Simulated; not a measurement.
# Y2O8In2, r2SCAN: a self-consistent calculation at fixed positions

Program: an electronic-structure code (development build), plane waves with its own PAW datasets. The cell is a known structure type with other elements put in, at an estimated volume, with no exact symmetry. It was generated, and needn't be a real material.

## Input

Lengths are in Å, energies in eV and positions fractional. Keys for the starting density, mixing and convergence are left out.

```yaml
crystal:
  lattice:
    - [5.36342126, 0.01703001, 0.00586073]
    - [0.01752128, 5.67037559, 0.07047489]
    - [-0.57562108, 0.06381534, 5.29708359]
  atoms:
    - { symbol: "Y", position: [0.249458, 0.778436, 0.043849] }
    - { symbol: "Y", position: [0.753192, 0.237988, 0.015923] }
    - { symbol: O, position: [0.508601, 0.428059, 0.265475] }
    - { symbol: O, position: [0.004821, 0.427825, 0.727165] }
    - { symbol: O, position: [0.52461, 0.574636, 0.708987] }
    - { symbol: O, position: [0.979717, 0.587391, 0.2557] }
    - { symbol: In, position: [0.239084, 0.27603, 0.474709] }
    - { symbol: In, position: [0.769351, 0.727933, 0.514534] }
    - { symbol: O, position: [0.077384, 0.076212, 0.2398] }
    - { symbol: O, position: [0.437655, 0.074745, 0.74368] }
    - { symbol: O, position: [0.867438, 0.92689, 0.789738] }
    - { symbol: O, position: [0.588751, 0.936784, 0.225924] }
kpoints:
  mp_grid: { grid: [4, 3, 4], shift: [0.0, 0.5, 0.0] }
magnetization:
  spin_polarized: false
scf:
  occupations: { method: fermi_dirac, width: 0.1116 }
  lower_state_search: "off"
hamiltonian:
  pseudopotentials: { kind: paw }
  xc: r2scan
basis:
  ecutwfc: 500
```

## Result

- Free energy: -23492.1405 eV per cell, -1957.6784 eV per atom (its zero depends on the PAW datasets)
- Energy extrapolated to zero smearing: -23491.8280 eV per cell
- Valence electrons: 96
- k-points at the start of the run: 26
- Spin: not polarised

Electrons near each atom are the smooth valence density's integral over a sphere (radii in Å: Y 1.40, O 0.95, In 1.40). The spheres may overlap, only waves up to 11 Å⁻¹ are summed, and the values aren't ionic charges.

| Atom | Electrons |
|---|---|
| Y 1 | 8.87 |
| Y 2 | 8.98 |
| O 3 | 5.60 |
| O 4 | 5.56 |
| O 5 | 5.55 |
| O 6 | 5.65 |
| In 7 | 11.97 |
| In 8 | 12.07 |
| O 9 | 5.80 |
| O 10 | 5.56 |
| O 11 | 5.65 |
| O 12 | 5.66 |

Long-wave Fourier components of the smooth valence density, as its integral over the cell times exp(-iG·r), in electrons:

| h k l | d, Å | Re | Im |
|---|---|---|---|
| 0 1 0 | 5.669 | -0.71 | -0.04 |
| 1 0 0 | 5.332 | 1.05 | 4.05 |
| 0 0 1 | 5.296 | -5.27 | -4.18 |
| 1 0 -1 | 3.977 | 4.58 | 2.75 |
| 0 1 1 | 3.919 | 7.83 | -0.30 |
| 1 1 0 | 3.901 | -11.0 | 0.82 |
| 1 -1 0 | 3.867 | 8.64 | -0.41 |
| 0 1 -1 | 3.823 | 9.56 | 0.76 |
| 1 0 1 | 3.571 | -4.24 | -0.20 |
| 1 -1 -1 | 3.274 | -23.3 | 0.09 |
| 1 1 -1 | 3.237 | 25.8 | 4.07 |
| 1 1 1 | 3.053 | 25.1 | -3.01 |
| 1 -1 1 | 2.991 | -27.0 | 0.93 |
| 0 2 0 | 2.834 | -2.57 | 0.24 |

This state isn't known to be the ground state.
